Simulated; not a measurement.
# Rh2Ga4La2, PBE: a self-consistent calculation at fixed positions

Program: an electronic-structure code (development build), plane waves with its own PAW datasets. The cell is a known structure type with other elements put in, at an estimated volume. It was generated, and needn't be a real material.

## Input

Lengths are in Å, energies in eV and positions fractional. Keys for the starting density, mixing and convergence are left out.

```yaml
crystal:
  lattice:
    - [4.34835, 0.0, 0.0]
    - [2.174175, -9.109545, 0.0]
    - [0.0, 0.0, -4.28715]
  atoms:
    - { symbol: Rh, position: [0.416, 0.168, 0.5] }
    - { symbol: Rh, position: [0.584, 0.832, 0.5] }
    - { symbol: Ga, position: [0.0, 0.0, 0.5] }
    - { symbol: La, position: [0.136, 0.728, 0.0] }
    - { symbol: La, position: [0.864, 0.272, 0.0] }
    - { symbol: Ga, position: [0.288, 0.424, 0.5] }
    - { symbol: Ga, position: [0.712, 0.576, 0.5] }
    - { symbol: Ga, position: [0.5, 0.0, 0.0] }
kpoints:
  mp_grid: { grid: [4, 2, 4], shift: [0.0, 0.0, 0.5] }
magnetization:
  spin_polarized: false
scf:
  occupations: { method: fermi_dirac }
  lower_state_search: "off"
hamiltonian:
  pseudopotentials: { kind: paw }
  xc: pbe
basis:
  ecutwfc: 420
```

## Result

- Free energy: -40443.6695 eV per cell, -5055.4587 eV per atom (its zero depends on the PAW datasets)
- Energy extrapolated to zero smearing: -40443.5580 eV per cell
- Valence electrons: 108
- k-points at the start of the run: 12
- Spin: not polarised

Electrons near each atom are the smooth valence density's integral over a sphere (radii in Å: Rh 1.40, Ga 1.40, La 1.40). The spheres may overlap, only waves up to 11 Å⁻¹ are summed, and the values aren't ionic charges.

| Atom | Electrons |
|---|---|
| Rh 1 | 16.40 |
| Rh 2 | 16.40 |
| Ga 3 | 12.08 |
| La 4 | 8.20 |
| La 5 | 8.20 |
| Ga 6 | 12.23 |
| Ga 7 | 12.23 |
| Ga 8 | 12.10 |

Long-wave Fourier components of the smooth valence density, as its integral over the cell times exp(-iG·r), in electrons:

| h k l | d, Å | Re | Im |
|---|---|---|---|
| 0 1 0 | 9.110 | 16.0 | 0.00 |
| 0 2 0 | 4.555 | 6.93 | 0.00 |
| 0 0 1 | 4.287 | -35.5 | 0.00 |
| 1 0 0 | 4.230 | -19.9 | 0.00 |
| 1 1 0 | 4.230 | -19.9 | 0.00 |
| 0 1 1 | 3.879 | 4.10 | 0.00 |
| 0 1 -1 | 3.879 | 4.10 | 0.00 |
| 1 2 0 | 3.535 | 4.83 | 0.00 |
| 1 -1 0 | 3.535 | 4.83 | 0.00 |
| 0 2 1 | 3.122 | -7.42 | 0.00 |
| 0 2 -1 | 3.122 | -7.42 | 0.00 |
| 0 3 0 | 3.037 | -2.76 | 0.00 |
| 1 0 1 | 3.011 | 9.90 | 0.00 |
| 1 0 -1 | 3.011 | 9.90 | 0.00 |

This state isn't known to be the ground state.
